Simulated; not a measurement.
# LaRbO2, r2SCAN: a self-consistent calculation at fixed positions

Program: an electronic-structure code (development build), plane waves with its own PAW datasets. The cell matches entry 1534328 of the Crystallography Open Database, at 1.002 times its volume per atom.

## Input

Lengths are in Å, energies in eV and positions fractional. Keys for the starting density, mixing and convergence are left out.

```yaml
crystal:
  lattice:
    - [3.741844, 0.0, 0.0]
    - [-1.870922, 3.240533, 0.0]
    - [0.0, -2.160352, 6.55165]
  atoms:
    - { symbol: La, position: [0.5, 0.0, 0.5] }
    - { symbol: Rb, position: [0.0, 0.0, 0.0] }
    - { symbol: O, position: [0.22, 0.44, 0.66] }
    - { symbol: O, position: [0.78, 0.56, 0.34] }
kpoints:
  mp_grid: { grid: [6, 6, 3], shift: [0.0, 0.5, 0.5] }
magnetization:
  spin_polarized: false
scf:
  occupations: { method: fermi_dirac }
  lower_state_search: "off"
hamiltonian:
  pseudopotentials: { kind: paw }
  xc: r2scan
basis:
  ecutwfc: 500
```

## Result

- Free energy: -10685.7324 eV per cell, -2671.4331 eV per atom (its zero depends on the PAW datasets)
- Energy extrapolated to zero smearing: -10685.7324 eV per cell
- Valence electrons: 32
- k-points at the start of the run: 33
- Spin: not polarised

Electrons near each atom are the smooth valence density's integral over a sphere (radii in Å: La 1.40, Rb 1.40, O 0.95). The spheres may overlap, only waves up to 11 Å⁻¹ are summed, and the values aren't ionic charges.

| Atom | Electrons |
|---|---|
| La 1 | 8.35 |
| Rb 2 | 7.48 |
| O 3 | 5.68 |
| O 4 | 5.68 |

Long-wave Fourier components of the smooth valence density, as its integral over the cell times exp(-iG·r), in electrons:

| h k l | d, Å | Re | Im |
|---|---|---|---|
| 0 0 1 | 6.552 | -7.58 | 0.00 |
| 0 0 2 | 3.276 | 5.05 | 0.00 |
| 0 1 -1 | 3.197 | 1.85 | 0.00 |
| 1 0 0 | 3.197 | 1.85 | 0.00 |
| 1 -1 0 | 3.197 | 1.85 | 0.00 |
| 0 1 0 | 3.078 | -0.21 | 0.00 |
| 1 0 -1 | 3.078 | -0.21 | 0.00 |
| 1 -1 1 | 3.078 | -0.21 | 0.00 |
| 0 1 -2 | 2.705 | 13.3 | 0.00 |
| 1 0 1 | 2.705 | 13.3 | 0.00 |
| 1 -1 -1 | 2.705 | 13.3 | 0.00 |
| 0 1 1 | 2.501 | 6.65 | 0.00 |
| 1 0 -2 | 2.501 | 6.65 | 0.00 |
| 1 -1 2 | 2.501 | 6.65 | 0.00 |

This state isn't known to be the ground state.
